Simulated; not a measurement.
# CeP2O6H2, PBE: a self-consistent calculation at fixed positions

Program: an electronic-structure code (development build), plane waves with its own PAW datasets. The cell is strained, with displaced atoms. It was generated, and needn't be a real material.

## Input

Lengths are in Å, energies in eV and positions fractional. Keys for the starting density, mixing and convergence are left out.

```yaml
crystal:
  lattice:
    - [2.809157, 4.888118, 0.081638]
    - [-2.823287, 4.896277, 0.046013]
    - [0.035148, 0.072714, 5.459583]
  atoms:
    - { symbol: Ce, position: [0.960534, 0.999426, 0.501306] }
    - { symbol: P, position: [0.684345, 0.663462, 0.221603] }
    - { symbol: P, position: [0.339228, 0.344846, 0.8002] }
    - { symbol: O, position: [0.849281, 0.822796, 0.282448] }
    - { symbol: O, position: [0.379116, 0.783101, 0.291102] }
    - { symbol: O, position: [0.81741, 0.350871, 0.271756] }
    - { symbol: O, position: [0.662085, 0.204442, 0.688298] }
    - { symbol: O, position: [0.174963, 0.186319, 0.718136] }
    - { symbol: O, position: [0.204242, 0.617866, 0.730735] }
    - { symbol: H, position: [0.681428, 0.675072, 0.929911] }
    - { symbol: H, position: [0.370225, 0.306449, 0.081275] }
kpoints:
  mp_grid: { grid: [4, 4, 4], shift: [0.0, 0.5, 0.0] }
magnetization:
  spin_polarized: false
scf:
  occupations: { method: fermi_dirac }
  lower_state_search: "off"
hamiltonian:
  pseudopotentials: { kind: paw }
  xc: pbe
basis:
  ecutwfc: 420
```

## Result

- Free energy: -11526.6632 eV per cell, -1047.8785 eV per atom (its zero depends on the PAW datasets)
- Energy extrapolated to zero smearing: -11526.6632 eV per cell
- Valence electrons: 60
- k-points at the start of the run: 32
- Spin: not polarised

Electrons near each atom are the smooth valence density's integral over a sphere (radii in Å: Ce 1.40, P 1.39, O 0.95, H 0.66). The spheres may overlap, only waves up to 11 Å⁻¹ are summed, and the values aren't ionic charges.

| Atom | Electrons |
|---|---|
| Ce 1 | 10.44 |
| P 2 | 7.91 |
| P 3 | 8.22 |
| O 4 | 5.96 |
| O 5 | 5.86 |
| O 6 | 5.89 |
| O 7 | 6.02 |
| O 8 | 5.74 |
| O 9 | 6.07 |
| H 10 | 0.65 |
| H 11 | 0.66 |

Long-wave Fourier components of the smooth valence density, as its integral over the cell times exp(-iG·r), in electrons:

| h k l | d, Å | Re | Im |
|---|---|---|---|
| 0 0 1 | 5.458 | -12.4 | -0.29 |
| 1 1 0 | 4.891 | 9.34 | 2.35 |
| 0 1 0 | 4.888 | 3.87 | -0.69 |
| 1 0 0 | 4.874 | 6.56 | 2.32 |
| 1 1 1 | 3.691 | -20.1 | -1.80 |
| 1 0 1 | 3.680 | 6.84 | -2.41 |
| 0 1 1 | 3.645 | 5.64 | -0.21 |
| 0 1 -1 | 3.637 | -21.5 | 1.20 |
| 1 1 -1 | 3.595 | 2.83 | -1.33 |
| 1 0 -1 | 3.592 | -20.0 | -2.02 |
| 1 2 0 | 2.826 | -1.02 | 0.31 |
| 2 1 0 | 2.818 | -0.93 | 4.42 |
| 1 -1 0 | 2.816 | 0.65 | 2.96 |
| 0 0 2 | 2.729 | -19.8 | -0.54 |

This state isn't known to be the ground state.
